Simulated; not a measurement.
# YCuO2, PBE: a self-consistent calculation at fixed positions

Program: an electronic-structure code (development build), plane waves with its own PAW datasets. The cell is a known structure type with other elements put in, at an estimated volume. It was generated, and needn't be a real material.

## Input

Lengths are in Å, energies in eV and positions fractional. Keys for the starting density, mixing and convergence are left out.

```yaml
crystal:
  lattice:
    - [3.88115683, 0.0, 0.0]
    - [0.0, 3.88115683, 0.0]
    - [0.0, 0.0, 3.19794645]
  atoms:
    - { symbol: "Y", position: [0.5, 0.5, 0.5] }
    - { symbol: Cu, position: [0.0, 0.0, 0.0], spin: 1, spin_axis: [1.0, 0.0, 0.0] }
    - { symbol: O, position: [0.0, 0.5, 0.0] }
    - { symbol: O, position: [0.5, 0.0, 0.0] }
kpoints:
  mp_grid: { grid: [5, 5, 6], shift: [0.5, 0.5, 0.5] }
magnetization:
  noncollinear: true
  spin_orbit: false
  spin_spiral: { q: [0.142857, 0.0, 0.0] }
scf:
  occupations: { method: fermi_dirac }
hamiltonian:
  pseudopotentials: { kind: paw }
  xc: pbe
basis:
  ecutwfc: 420
```

## Result

- Free energy: -11611.6445 eV per cell, -2902.9111 eV per atom (its zero depends on the PAW datasets)
- Energy extrapolated to zero smearing: -11611.6283 eV per cell
- Valence electrons: 42
- k-points at the start of the run: 27
- Spin: spinor wavefunctions, with every site's spin moment under 0.01 μB

Electrons near each atom are the smooth valence density's integral over a sphere (radii in Å: Y 1.40, Cu 1.40, O 0.95). The spheres may overlap, only waves up to 11 Å⁻¹ are summed, and the values aren't ionic charges.

| Atom | Electrons |
|---|---|
| Y 1 | 8.90 |
| Cu 2 | 19.34 |
| O 3 | 5.72 |
| O 4 | 5.72 |

Long-wave Fourier components of the smooth valence density, as the integral over the cell of the density times exp(-iG·r), in electrons:

| h k l | d, Å | Re | Im |
|---|---|---|---|
| 0 1 0 | 3.881 | 9.30 | 0.00 |
| 1 0 0 | 3.881 | 9.30 | 0.00 |
| 0 0 1 | 3.198 | 18.6 | 0.00 |
| 1 1 0 | 2.744 | 10.2 | 0.00 |
| 1 -1 0 | 2.744 | 10.2 | 0.00 |
| 0 1 1 | 2.468 | 17.2 | 0.00 |
| 0 1 -1 | 2.468 | 17.2 | 0.00 |
| 1 0 1 | 2.468 | 17.2 | 0.00 |
| 1 0 -1 | 2.468 | 17.2 | 0.00 |
| 1 1 1 | 2.083 | 2.32 | 0.00 |
| 1 1 -1 | 2.083 | 2.32 | 0.00 |
| 1 -1 1 | 2.083 | 2.32 | 0.00 |
| 1 -1 -1 | 2.083 | 2.32 | 0.00 |
| 0 2 0 | 1.941 | 19.6 | 0.00 |

This state isn't known to be the ground state.
